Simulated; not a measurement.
# HfP, HSE06: a self-consistent calculation at fixed positions

Program: an electronic-structure code (development build), plane waves with its own PAW datasets. The cell is a known structure type with other elements put in, at an estimated volume, with no exact symmetry. It was generated, and needn't be a real material.

## Input

Lengths are in Å, energies in eV and positions fractional. Keys for the starting density, mixing and convergence are left out.

```yaml
crystal:
  lattice:
    - [-0.04089729, 2.61007226, 2.66289156]
    - [2.71212016, -0.11138814, 2.73338139]
    - [2.79114167, 2.75958462, -0.19040965]
  atoms:
    - { symbol: Hf, position: [0.014336, 0.000549, 0.987609] }
    - { symbol: P, position: [0.490703, 0.509728, 0.506675] }
kpoints:
  mp_grid: { grid: [4, 4, 3], shift: [0, 0, 0] }
magnetization:
  spin_polarized: false
scf:
  occupations: { method: fermi_dirac }
hamiltonian:
  pseudopotentials: { kind: paw }
  xc: hse06
basis:
  ecutwfc: 420
```

## Result

The hybrid ran on the mesh above. Its free energy and density were then corrected to a 6×6×5 mesh, by adding the change that a PBE run showed between the two meshes.

- Free energy: -16479.9104 eV per cell, -8239.9552 eV per atom (its zero depends on the PAW datasets)
- Valence electrons: 31
- k-points at the start of the run: 26
- Spin: not polarised

Electrons near each atom are the smooth valence density's integral over a sphere (radii in Å: Hf 1.40, P 1.39). The spheres may overlap, only waves up to 11 Å⁻¹ are summed, and the values aren't ionic charges.

| Atom | Electrons |
|---|---|
| Hf 1 | 23.71 |
| P 2 | 4.67 |

Long-wave Fourier components of the smooth valence density, as the integral over the cell of the density times exp(-iG·r), in electrons:

| h k l | d, Å | Re | Im |
|---|---|---|---|
| 0 0 1 | 3.356 | 16.2 | 1.56 |
| 0 1 0 | 3.233 | 16.0 | 0.08 |
| 1 0 0 | 3.123 | 15.7 | -1.73 |
| 1 1 1 | 3.063 | 15.6 | -0.18 |
| 1 1 0 | 2.782 | 17.8 | -1.54 |
| 0 1 1 | 2.770 | 17.7 | 1.07 |
| 1 0 1 | 2.731 | 17.5 | -0.17 |
| 0 1 -1 | 2.047 | 12.8 | -1.01 |
| 1 0 -1 | 2.006 | 12.3 | -1.99 |
| 1 1 2 | 1.956 | 12.0 | 0.70 |
| 1 -1 0 | 1.934 | 11.8 | -0.97 |
| 1 2 1 | 1.923 | 11.8 | -0.25 |
| 2 1 1 | 1.864 | 11.2 | -1.17 |
| 1 1 -1 | 1.742 | 10.1 | -1.74 |

This state isn't known to be the ground state.
